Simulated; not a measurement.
# SrO6WTe, r2SCAN: a self-consistent calculation at fixed positions

Program: an electronic-structure code (development build), plane waves with its own PAW datasets. The cell is a known structure type with other elements put in, at an estimated volume. It was generated, and needn't be a real material.

## Input

Lengths are in Å, energies in eV and positions fractional. Keys for the starting density, mixing and convergence are left out.

```yaml
crystal:
  lattice:
    - [2.546482, 4.410636, 0.0]
    - [-2.546482, 4.410636, 0.0]
    - [0.0, 0.0, 5.433067]
  atoms:
    - { symbol: Sr, position: [0.0, 0.0, 0.0] }
    - { symbol: O, position: [0.38, 0.625, 0.3111] }
    - { symbol: O, position: [0.995, 0.38, 0.3111] }
    - { symbol: O, position: [0.625, 0.995, 0.3111] }
    - { symbol: O, position: [0.995, 0.625, 0.6889] }
    - { symbol: O, position: [0.625, 0.38, 0.6889] }
    - { symbol: O, position: [0.38, 0.995, 0.6889] }
    - { symbol: W, position: [0.6667, 0.6666, 0.5] }
    - { symbol: Te, position: [0.3333, 0.3334, 0.5] }
kpoints:
  mp_grid: { grid: [4, 4, 4], shift: [0.0, 0.0, 0.5] }
magnetization:
  spin_polarized: false
scf:
  occupations: { method: cold, width: 0.0656 }
  lower_state_search: "off"
hamiltonian:
  pseudopotentials: { kind: paw }
  xc: r2scan
basis:
  ecutwfc: 500
```

## Result

- Free energy: -24359.5518 eV per cell, -2706.6169 eV per atom (its zero depends on the PAW datasets)
- Energy extrapolated to zero smearing: -24359.5518 eV per cell
- Valence electrons: 76
- k-points at the start of the run: 20
- Spin: not polarised

Electrons near each atom are the smooth valence density's integral over a sphere (radii in Å: Sr 1.40, O 0.95, W 1.40, Te 1.40). The spheres may overlap, only waves up to 11 Å⁻¹ are summed, and the values aren't ionic charges.

| Atom | Electrons |
|---|---|
| Sr 1 | 8.00 |
| O 2 | 5.93 |
| O 3 | 5.93 |
| O 4 | 5.93 |
| O 5 | 5.93 |
| O 6 | 5.93 |
| O 7 | 5.93 |
| W 8 | 14.14 |
| Te 9 | 15.59 |

Long-wave Fourier components of the smooth valence density, as its integral over the cell times exp(-iG·r), in electrons:

| h k l | d, Å | Re | Im |
|---|---|---|---|
| 0 0 1 | 5.433 | -29.0 | 0.00 |
| 0 1 0 | 4.411 | -8.91 | -1.07 |
| 1 0 0 | 4.411 | -8.90 | -1.07 |
| 1 1 0 | 4.411 | -8.90 | 1.07 |
| 0 1 1 | 3.424 | 16.1 | 1.50 |
| 0 1 -1 | 3.424 | 16.1 | 1.50 |
| 1 0 1 | 3.424 | 16.1 | 1.50 |
| 1 0 -1 | 3.424 | 16.1 | 1.50 |
| 1 1 1 | 3.424 | 16.1 | -1.50 |
| 1 1 -1 | 3.424 | 16.1 | -1.50 |
| 0 0 2 | 2.716 | 0.62 | 0.00 |
| 1 -1 0 | 2.546 | 6.37 | 0.00 |
| 1 2 0 | 2.546 | 6.37 | 0.00 |
| 2 1 0 | 2.546 | 6.37 | 0.00 |

This state isn't known to be the ground state.
